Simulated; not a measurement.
# Se2TbNa, LC-ωPBE: a self-consistent calculation at fixed positions

Program: an electronic-structure code (development build), plane waves with its own PAW datasets. The cell is a known structure type with other elements put in, at an estimated volume. It was generated, and needn't be a real material.

## Input

Lengths are in Å, energies in eV and positions fractional. Keys for the starting density, mixing and convergence are left out.

```yaml
crystal:
  lattice:
    - [4.061117, 0.0, 0.0]
    - [-2.030559, 3.517032, 0.0]
    - [-2.030559, 1.172344, 7.357299]
  atoms:
    - { symbol: Se, position: [0.23421, 0.76579, 0.70263] }
    - { symbol: Se, position: [0.76579, 0.23421, 0.29737] }
    - { symbol: Tb, position: [0.5, 0.5, 0.5], spin: 6.0 }
    - { symbol: Na, position: [0.0, 0.0, 0.0] }
kpoints:
  mp_grid: { grid: [5, 5, 3], shift: [0, 0, 0] }
magnetization:
  spin_polarized: true
scf:
  occupations: { method: fermi_dirac }
hamiltonian:
  pseudopotentials: { kind: paw }
  xc: lc_wpbe
basis:
  ecutwfc: 420
```

## Result

- Free energy: -22372.1752 eV per cell, -5593.0438 eV per atom (its zero depends on the PAW datasets)
- Energy extrapolated to zero smearing: -22372.1752 eV per cell
- Valence electrons: 60
- k-points at the start of the run: 24
- Spin: collinear
- Total spin moment of the cell: about 6.0 μB

Electrons near each atom are the smooth valence density's integral over a sphere (radii in Å: Se 1.40, Tb 1.40, Na 1.40). The spheres may overlap, only waves up to 11 Å⁻¹ are summed, and the values aren't ionic charges. The spin moments are the program's own, from other spheres that don't overlap.

| Atom | Electrons | Spin moment, μB |
|---|---|---|
| Se 1 | 15.25 | -0.01 |
| Se 2 | 15.25 | -0.01 |
| Tb 3 | 16.66 | 5.96 |
| Na 4 | 8.16 | 0.00 |

Long-wave Fourier components of the smooth valence density, as its integral over the cell times exp(-iG·r), in electrons:

| h k l | d, Å | Re | Im |
|---|---|---|---|
| 0 0 1 | 7.357 | -17.5 | 0.00 |
| 0 0 2 | 3.679 | -0.24 | 0.00 |
| 1 0 0 | 3.473 | -3.25 | 0.00 |
| 0 1 0 | 3.473 | -3.25 | 0.00 |
| 1 -1 -1 | 3.473 | -3.25 | 0.00 |
| 1 0 -1 | 3.351 | -3.76 | 0.00 |
| 1 -1 0 | 3.351 | -3.76 | 0.00 |
| 0 1 1 | 3.351 | -3.76 | 0.00 |
| 0 1 -1 | 2.966 | 38.0 | 0.00 |
| 1 0 1 | 2.966 | 38.0 | 0.00 |
| 1 -1 -2 | 2.966 | 38.0 | 0.00 |
| 0 1 2 | 2.751 | 5.55 | 0.00 |
| 1 0 -2 | 2.751 | 5.55 | 0.00 |
| 1 -1 1 | 2.751 | 5.55 | 0.00 |

This state isn't known to be the ground state. A hybrid can settle in a wrong state on a partly filled d or f shell, so these values are doubtful.
